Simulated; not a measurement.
# Cu4S8Er4, PBE: a self-consistent calculation at fixed positions

Program: an electronic-structure code (development build), plane waves with its own PAW datasets. The cell is a known structure type with other elements put in, then strained and with its atoms displaced. It was generated, and needn't be a real material.

## Input

Lengths are in Å, energies in eV and positions fractional. Keys for the starting density, mixing and convergence are left out.

```yaml
crystal:
  lattice:
    - [13.309144, -0.259219, -0.182]
    - [-0.076998, 3.868198, 0.131367]
    - [-0.085846, 0.208604, 6.433784]
  atoms:
    - { symbol: Cu, position: [0.446941, 0.257556, 0.380043] }
    - { symbol: Cu, position: [0.062449, 0.790303, 0.879145] }
    - { symbol: Cu, position: [0.951559, 0.235815, 0.111956] }
    - { symbol: Cu, position: [0.545977, 0.74288, 0.587759] }
    - { symbol: S, position: [0.469208, 0.267905, 0.765843] }
    - { symbol: S, position: [0.040813, 0.731015, 0.25718] }
    - { symbol: S, position: [0.951174, 0.246776, 0.727049] }
    - { symbol: S, position: [0.540858, 0.735693, 0.258544] }
    - { symbol: S, position: [0.296849, 0.284786, 0.211767] }
    - { symbol: S, position: [0.214736, 0.772529, 0.745859] }
    - { symbol: S, position: [0.796492, 0.230009, 0.26884] }
    - { symbol: S, position: [0.706075, 0.719438, 0.746543] }
    - { symbol: Er, position: [0.130441, 0.252774, 0.478131] }
    - { symbol: Er, position: [0.357985, 0.743659, 0.974375] }
    - { symbol: Er, position: [0.641995, 0.254976, 0.008775] }
    - { symbol: Er, position: [0.870248, 0.767398, 0.508079] }
kpoints:
  mp_grid: { grid: [2, 5, 3], shift: [0.0, 0.5, 0.0] }
magnetization:
  spin_polarized: false
scf:
  occupations: { method: fermi_dirac }
  lower_state_search: "off"
hamiltonian:
  pseudopotentials: { kind: paw }
  xc: pbe
basis:
  ecutwfc: 420
```

## Result

- Free energy: -82079.5213 eV per cell, -5129.9701 eV per atom (its zero depends on the PAW datasets)
- Energy extrapolated to zero smearing: -82078.3901 eV per cell
- Valence electrons: 212
- k-points at the start of the run: 16
- Spin: not polarised

Electrons near each atom are the smooth valence density's integral over a sphere (radii in Å: Cu 1.40, S 1.32, Er 1.40). The spheres may overlap, only waves up to 11 Å⁻¹ are summed, and the values aren't ionic charges.

| Atom | Electrons |
|---|---|
| Cu 1 | 18.62 |
| Cu 2 | 18.47 |
| Cu 3 | 18.49 |
| Cu 4 | 18.81 |
| S 5 | 5.43 |
| S 6 | 5.49 |
| S 7 | 5.44 |
| S 8 | 5.52 |
| S 9 | 5.50 |
| S 10 | 5.52 |
| S 11 | 5.47 |
| S 12 | 5.41 |
| Er 13 | 20.00 |
| Er 14 | 20.20 |
| Er 15 | 20.02 |
| Er 16 | 20.13 |

Long-wave Fourier components of the smooth valence density, as the integral over the cell of the density times exp(-iG·r), in electrons:

| h k l | d, Å | Re | Im |
|---|---|---|---|
| 1 0 0 | 13.298 | 1.45 | -1.83 |
| 2 0 0 | 6.649 | 45.3 | -0.41 |
| 0 0 1 | 6.421 | -2.09 | -1.60 |
| 1 0 -1 | 5.840 | -2.50 | -2.87 |
| 1 0 1 | 5.727 | 0.99 | -2.79 |
| 2 0 -1 | 4.678 | -28.3 | 2.27 |
| 2 0 1 | 4.562 | 11.2 | -4.21 |
| 3 0 0 | 4.433 | 0.71 | -1.86 |
| 0 1 0 | 3.860 | 2.65 | -0.57 |
| 1 -1 0 | 3.745 | 6.07 | 1.94 |
| 3 0 -1 | 3.692 | 79.8 | -2.31 |
| 1 1 0 | 3.670 | 12.2 | -0.47 |
| 3 0 1 | 3.606 | 81.0 | -0.88 |
| 0 1 1 | 3.408 | -42.5 | -1.21 |

This state isn't known to be the ground state. Spin polarisation was switched off, and a magnetic state may lie much lower.
